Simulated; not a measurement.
# Zn4Sn2O10, r2SCAN: a self-consistent calculation at fixed positions

Program: an electronic-structure code (development build), plane waves with its own PAW datasets. The cell is a known structure type with other elements put in, at an estimated volume. It was generated, and needn't be a real material.

## Input

Lengths are in Å, energies in eV and positions fractional. Keys for the starting density, mixing and convergence are left out.

```yaml
crystal:
  lattice:
    - [5.895357, 0.0, 0.0]
    - [1.54964, 6.606936, 0.0]
    - [-0.229201, -1.434867, 5.523383]
  atoms:
    - { symbol: Zn, position: [0.7499, 0.5008, 0.3925] }
    - { symbol: Zn, position: [0.2501, 0.4992, 0.6075] }
    - { symbol: Zn, position: [0.2647, 0.1869, 0.0214] }
    - { symbol: Zn, position: [0.7353, 0.8131, 0.9786] }
    - { symbol: Sn, position: [0.7518, 0.276, 0.8316] }
    - { symbol: Sn, position: [0.2482, 0.724, 0.1684] }
    - { symbol: O, position: [0.032, 0.14, 0.764] }
    - { symbol: O, position: [0.968, 0.86, 0.236] }
    - { symbol: O, position: [0.612, 0.125, 0.942] }
    - { symbol: O, position: [0.388, 0.875, 0.058] }
    - { symbol: O, position: [0.614, 0.333, 0.581] }
    - { symbol: O, position: [0.386, 0.667, 0.419] }
    - { symbol: O, position: [0.253, 0.498, 0.956] }
    - { symbol: O, position: [0.747, 0.502, 0.044] }
    - { symbol: O, position: [0.112, 0.302, 0.353] }
    - { symbol: O, position: [0.888, 0.698, 0.647] }
kpoints:
  mp_grid: { grid: [3, 3, 3], shift: [0.5, 0.0, 0.5] }
magnetization:
  spin_polarized: false
scf:
  occupations: { method: fermi_dirac }
  lower_state_search: "off"
hamiltonian:
  pseudopotentials: { kind: paw }
  xc: r2scan
basis:
  ecutwfc: 500
```

## Result

- Free energy: -31045.0950 eV per cell, -1940.3184 eV per atom (its zero depends on the PAW datasets)
- Energy extrapolated to zero smearing: -31044.8106 eV per cell
- Valence electrons: 136
- k-points at the start of the run: 14
- Spin: not polarised

Electrons near each atom are the smooth valence density's integral over a sphere (radii in Å: Zn 1.40, Sn 1.40, O 0.95). The spheres may overlap, only waves up to 11 Å⁻¹ are summed, and the values aren't ionic charges.

| Atom | Electrons |
|---|---|
| Zn 1 | 11.47 |
| Zn 2 | 11.47 |
| Zn 3 | 11.45 |
| Zn 4 | 11.45 |
| Sn 5 | 15.34 |
| Sn 6 | 15.34 |
| O 7 | 5.80 |
| O 8 | 5.80 |
| O 9 | 5.89 |
| O 10 | 5.89 |
| O 11 | 5.87 |
| O 12 | 5.87 |
| O 13 | 5.90 |
| O 14 | 5.90 |
| O 15 | 5.49 |
| O 16 | 5.49 |

Long-wave Fourier components of the smooth valence density, as its integral over the cell times exp(-iG·r), in electrons:

| h k l | d, Å | Re | Im |
|---|---|---|---|
| 0 1 0 | 6.395 | -22.4 | 0.00 |
| 1 0 0 | 5.739 | 0.60 | 0.00 |
| 0 0 1 | 5.523 | 21.1 | 0.00 |
| 1 1 0 | 4.850 | 7.27 | 0.00 |
| 0 1 -1 | 4.823 | 2.17 | 0.00 |
| 1 0 1 | 4.018 | -20.0 | 0.00 |
| 1 1 -1 | 4.008 | 0.87 | 0.00 |
| 1 0 -1 | 3.942 | 7.53 | 0.00 |
| 1 -1 0 | 3.860 | -2.52 | 0.00 |
| 0 1 1 | 3.741 | 44.7 | 0.00 |
| 1 -1 1 | 3.441 | -8.32 | 0.00 |
| 1 1 1 | 3.365 | -23.6 | 0.00 |
| 0 2 0 | 3.197 | -15.2 | 0.00 |
| 0 2 -1 | 3.129 | -22.0 | 0.00 |

This state isn't known to be the ground state.
